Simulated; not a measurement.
# NdRh3B2, BLYP: a self-consistent calculation at fixed positions

Program: an electronic-structure code (development build), plane waves with its own PAW datasets. The cell is strained, with displaced atoms. It was generated, and needn't be a real material.

## Input

Lengths are in Å, energies in eV and positions fractional. Keys for the starting density, mixing and convergence are left out.

```yaml
crystal:
  lattice:
    - [5.554408, 0.046502, -0.059795]
    - [-2.736932, 4.873133, -0.068794]
    - [-0.034112, -0.065011, 3.269405]
  atoms:
    - { symbol: Nd, position: [0.945412, 0.935501, 0.021678] }
    - { symbol: Rh, position: [0.510433, 0.990845, 0.546406] }
    - { symbol: Rh, position: [0.481498, 0.489844, 0.437287] }
    - { symbol: Rh, position: [0.978481, 0.488975, 0.457067] }
    - { symbol: B, position: [0.371889, 0.641481, 0.067105] }
    - { symbol: B, position: [0.633675, 0.342749, 0.010545] }
kpoints:
  mp_grid: { grid: [4, 4, 6], shift: [0.0, 0.0, 0.0] }
magnetization:
  spin_polarized: false
scf:
  occupations: { method: tetrahedron }
  lower_state_search: "off"
hamiltonian:
  pseudopotentials: { kind: paw }
  xc: blyp
basis:
  ecutwfc: 420
```

## Result

- Free energy: -26915.0993 eV per cell, -4485.8499 eV per atom (its zero depends on the PAW datasets)
- Valence electrons: 71
- k-points at the start of the run: 52
- Spin: not polarised

Electrons near each atom are the smooth valence density's integral over a sphere (radii in Å: Nd 1.40, Rh 1.40, B 1.15). The spheres may overlap, only waves up to 11 Å⁻¹ are summed, and the values aren't ionic charges.

| Atom | Electrons |
|---|---|
| Nd 1 | 11.61 |
| Rh 2 | 16.32 |
| Rh 3 | 16.94 |
| Rh 4 | 16.31 |
| B 5 | 3.32 |
| B 6 | 2.90 |

Long-wave Fourier components of the smooth valence density, as its integral over the cell times exp(-iG·r), in electrons:

| h k l | d, Å | Re | Im |
|---|---|---|---|
| 0 1 0 | 4.893 | -7.40 | 2.84 |
| 1 0 0 | 4.863 | -7.60 | 4.69 |
| 1 -1 0 | 4.797 | -4.80 | 0.98 |
| 0 0 1 | 3.267 | -22.4 | -6.00 |
| 1 1 0 | 2.832 | -3.42 | 4.03 |
| 1 -2 0 | 2.793 | -2.57 | -1.05 |
| 2 -1 0 | 2.776 | -2.32 | -4.17 |
| 0 1 -1 | 2.768 | 13.2 | -6.28 |
| 1 0 -1 | 2.761 | 13.3 | 3.18 |
| 1 -1 1 | 2.702 | 14.9 | -6.11 |
| 1 -1 -1 | 2.698 | 14.8 | 3.27 |
| 0 1 1 | 2.668 | 12.7 | 11.5 |
| 1 0 1 | 2.666 | 12.2 | -0.82 |
| 0 2 0 | 2.446 | 28.8 | 6.73 |

This state isn't known to be the ground state.
